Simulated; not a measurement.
# Sc6Sb2Fe, PBE: a self-consistent calculation at fixed positions

Program: an electronic-structure code (development build), plane waves with its own PAW datasets. The cell is strained, with displaced atoms. It was generated, and needn't be a real material.

## Input

Lengths are in Å, energies in eV and positions fractional. Keys for the starting density, mixing and convergence are left out.

```yaml
crystal:
  lattice:
    - [3.804358, 6.658429, 0.086853]
    - [-3.982184, 6.761097, -0.010384]
    - [0.050458, 0.02291, 3.970258]
  atoms:
    - { symbol: Sc, position: [0.222543, 0.792953, 0.002829] }
    - { symbol: Sc, position: [0.750395, 0.994609, 0.011289] }
    - { symbol: Sc, position: [0.021014, 0.207684, 0.977131] }
    - { symbol: Sb, position: [0.31665, 0.354468, 0.023033] }
    - { symbol: Sb, position: [0.638196, 0.681276, 0.98713] }
    - { symbol: Sc, position: [0.572242, 0.415951, 0.474867] }
    - { symbol: Sc, position: [0.393618, 0.994886, 0.498587] }
    - { symbol: Sc, position: [0.010575, 0.591106, 0.460556] }
    - { symbol: Fe, position: [0.976716, 0.000274, 0.495675] }
kpoints:
  mp_grid: { grid: [3, 3, 5], shift: [0.0, 0.5, 0.0] }
magnetization:
  spin_polarized: false
scf:
  occupations: { method: fermi_dirac }
  lower_state_search: "off"
hamiltonian:
  pseudopotentials: { kind: paw }
  xc: pbe
basis:
  ecutwfc: 420
```

## Result

- Free energy: -30268.7675 eV per cell, -3363.1964 eV per atom (its zero depends on the PAW datasets)
- Energy extrapolated to zero smearing: -30268.6119 eV per cell
- Valence electrons: 112
- k-points at the start of the run: 23
- Spin: not polarised

Electrons near each atom are the smooth valence density's integral over a sphere (radii in Å: Sc 1.40, Sb 1.40, Fe 1.40). The spheres may overlap, only waves up to 11 Å⁻¹ are summed, and the values aren't ionic charges.

| Atom | Electrons |
|---|---|
| Sc 1 | 9.65 |
| Sc 2 | 9.54 |
| Sc 3 | 9.56 |
| Sb 4 | 13.32 |
| Sb 5 | 13.28 |
| Sc 6 | 9.40 |
| Sc 7 | 9.47 |
| Sc 8 | 9.43 |
| Fe 9 | 15.65 |

Long-wave Fourier components of the smooth valence density, as its integral over the cell times exp(-iG·r), in electrons:

| h k l | d, Å | Re | Im |
|---|---|---|---|
| 0 1 0 | 6.811 | 9.31 | 2.54 |
| 1 1 0 | 6.708 | 8.00 | 1.17 |
| 1 0 0 | 6.655 | 5.47 | -3.35 |
| 0 0 1 | 3.969 | 8.64 | -3.84 |
| 1 2 0 | 3.923 | 20.3 | -4.78 |
| 1 -1 0 | 3.891 | 21.5 | 4.17 |
| 2 1 0 | 3.833 | 15.0 | 7.12 |
| 0 1 -1 | 3.454 | -6.66 | -1.19 |
| 1 0 1 | 3.451 | -10.6 | -2.31 |
| 1 1 1 | 3.434 | -4.84 | -2.39 |
| 0 2 0 | 3.405 | 11.5 | 2.73 |
| 0 1 1 | 3.405 | -7.42 | 3.39 |
| 1 1 -1 | 3.398 | -14.0 | -3.10 |
| 1 0 -1 | 3.368 | -8.40 | -2.30 |

This state isn't known to be the ground state.
